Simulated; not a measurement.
# KRh2As2, PBE: a self-consistent calculation at fixed positions

Program: an electronic-structure code (development build), plane waves with its own PAW datasets. The cell is a known structure type with other elements put in, then strained and with its atoms displaced. It was generated, and needn't be a real material.

## Input

Lengths are in Å, energies in eV and positions fractional. Keys for the starting density, mixing and convergence are left out.

```yaml
crystal:
  lattice:
    - [0.001286, 4.031484, -0.009909]
    - [3.951981, 0.001286, 0.01337]
    - [1.954283, 2.03295, -6.63644]
  atoms:
    - { symbol: K, position: [0.006975, 0.010493, 0.004293] }
    - { symbol: Rh, position: [0.760592, 0.262894, 0.49194] }
    - { symbol: Rh, position: [0.236517, 0.748268, 0.502952] }
    - { symbol: As, position: [0.371084, 0.367761, 0.280307] }
    - { symbol: As, position: [0.637905, 0.642276, 0.719351] }
kpoints:
  mp_grid: { grid: [5, 5, 3], shift: [0.0, 0.0, 0.0] }
magnetization:
  spin_polarized: false
scf:
  occupations: { method: fermi_dirac }
  lower_state_search: "off"
hamiltonian:
  pseudopotentials: { kind: paw }
  xc: pbe
basis:
  ecutwfc: 420
```

## Result

- Free energy: -24058.7768 eV per cell, -4811.7554 eV per atom (its zero depends on the PAW datasets)
- Energy extrapolated to zero smearing: -24058.7437 eV per cell
- Valence electrons: 73
- k-points at the start of the run: 38
- Spin: not polarised

Electrons near each atom are the smooth valence density's integral over a sphere (radii in Å: K 1.40, Rh 1.40, As 1.40). The spheres may overlap, only waves up to 11 Å⁻¹ are summed, and the values aren't ionic charges.

| Atom | Electrons |
|---|---|
| K 1 | 7.85 |
| Rh 2 | 16.40 |
| Rh 3 | 16.40 |
| As 4 | 14.29 |
| As 5 | 14.25 |

Long-wave Fourier components of the smooth valence density, as its integral over the cell times exp(-iG·r), in electrons:

| h k l | d, Å | Re | Im |
|---|---|---|---|
| 0 0 1 | 6.638 | -28.2 | -0.71 |
| 1 0 1 | 3.863 | -8.90 | -0.08 |
| 1 0 0 | 3.852 | -7.44 | 0.18 |
| 0 1 0 | 3.795 | -10.1 | 0.11 |
| 0 1 1 | 3.781 | -7.96 | -0.13 |
| 0 0 2 | 3.319 | 8.56 | 0.40 |
| 1 0 2 | 2.988 | 23.0 | -0.95 |
| 1 0 -1 | 2.973 | 19.6 | -0.57 |
| 0 1 -1 | 2.958 | 23.8 | -0.84 |
| 0 1 2 | 2.938 | 22.8 | -1.10 |
| 1 1 1 | 2.823 | 3.76 | -1.59 |
| 1 -1 0 | 2.821 | 3.82 | -0.73 |
| 1 -1 1 | 2.604 | 19.2 | 1.09 |
| 1 1 0 | 2.599 | 20.6 | -0.81 |

This state isn't known to be the ground state.
